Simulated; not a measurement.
# Hf2Co4Sn2, PBE: a self-consistent calculation at fixed positions

Program: an electronic-structure code (development build), plane waves with its own PAW datasets. The cell is strained, with displaced atoms. It was generated, and needn't be a real material.

## Input

Lengths are in Å, energies in eV and positions fractional. Keys for the starting density, mixing and convergence are left out.

```yaml
crystal:
  lattice:
    - [-3.262563, 6.340651, 3.092128]
    - [3.127366, -0.032421, 3.021773]
    - [3.126585, 3.118156, -0.03164]
  atoms:
    - { symbol: Hf, position: [0.00763, 0.997688, 0.041814] }
    - { symbol: Hf, position: [0.524817, 0.567878, 0.976755] }
    - { symbol: Co, position: [0.094175, 0.413447, 0.220514] }
    - { symbol: Co, position: [0.660398, 0.901463, 0.237908] }
    - { symbol: Co, position: [0.340814, 0.165119, 0.763468] }
    - { symbol: Co, position: [0.848217, 0.64391, 0.712389] }
    - { symbol: Sn, position: [0.21863, 0.73557, 0.591765] }
    - { symbol: Sn, position: [0.756375, 0.242651, 0.497874] }
kpoints:
  mp_grid: { grid: [3, 5, 5], shift: [0.0, 0.0, 0.0] }
magnetization:
  spin_polarized: false
scf:
  occupations: { method: fermi_dirac }
  lower_state_search: "off"
hamiltonian:
  pseudopotentials: { kind: paw }
  xc: pbe
basis:
  ecutwfc: 420
```

## Result

- Free energy: -63995.7691 eV per cell, -7999.4711 eV per atom (its zero depends on the PAW datasets)
- Energy extrapolated to zero smearing: -63995.6370 eV per cell
- Valence electrons: 148
- k-points at the start of the run: 38
- Spin: not polarised

Electrons near each atom are the smooth valence density's integral over a sphere (radii in Å: Hf 1.40, Co 1.39, Sn 1.40). The spheres may overlap, only waves up to 11 Å⁻¹ are summed, and the values aren't ionic charges.

| Atom | Electrons |
|---|---|
| Hf 1 | 24.47 |
| Hf 2 | 24.09 |
| Co 3 | 17.20 |
| Co 4 | 16.96 |
| Co 5 | 16.84 |
| Co 6 | 17.16 |
| Sn 7 | 12.63 |
| Sn 8 | 12.73 |

Long-wave Fourier components of the smooth valence density, as the integral over the cell of the density times exp(-iG·r), in electrons:

| h k l | d, Å | Re | Im |
|---|---|---|---|
| 1 0 0 | 7.315 | 8.64 | 7.02 |
| 1 0 1 | 3.776 | 6.30 | -14.5 |
| 0 1 1 | 3.754 | -1.30 | -3.54 |
| 0 1 0 | 3.690 | -0.71 | 8.23 |
| 2 0 0 | 3.657 | 8.64 | -10.5 |
| 0 0 1 | 3.603 | 22.1 | 2.60 |
| 1 -1 0 | 3.602 | 24.4 | 4.52 |
| 1 1 1 | 3.554 | 22.1 | -11.4 |
| 1 -1 -1 | 3.160 | 1.05 | 1.36 |
| 2 0 1 | 3.152 | 5.35 | -25.4 |
| 1 1 0 | 3.055 | -1.66 | -2.57 |
| 2 -1 0 | 2.910 | -12.9 | -0.58 |
| 1 0 -1 | 2.872 | -10.5 | 5.93 |
| 2 1 1 | 2.832 | -1.88 | 15.5 |

This state isn't known to be the ground state. Spin polarisation was switched off, and a magnetic state may lie much lower.
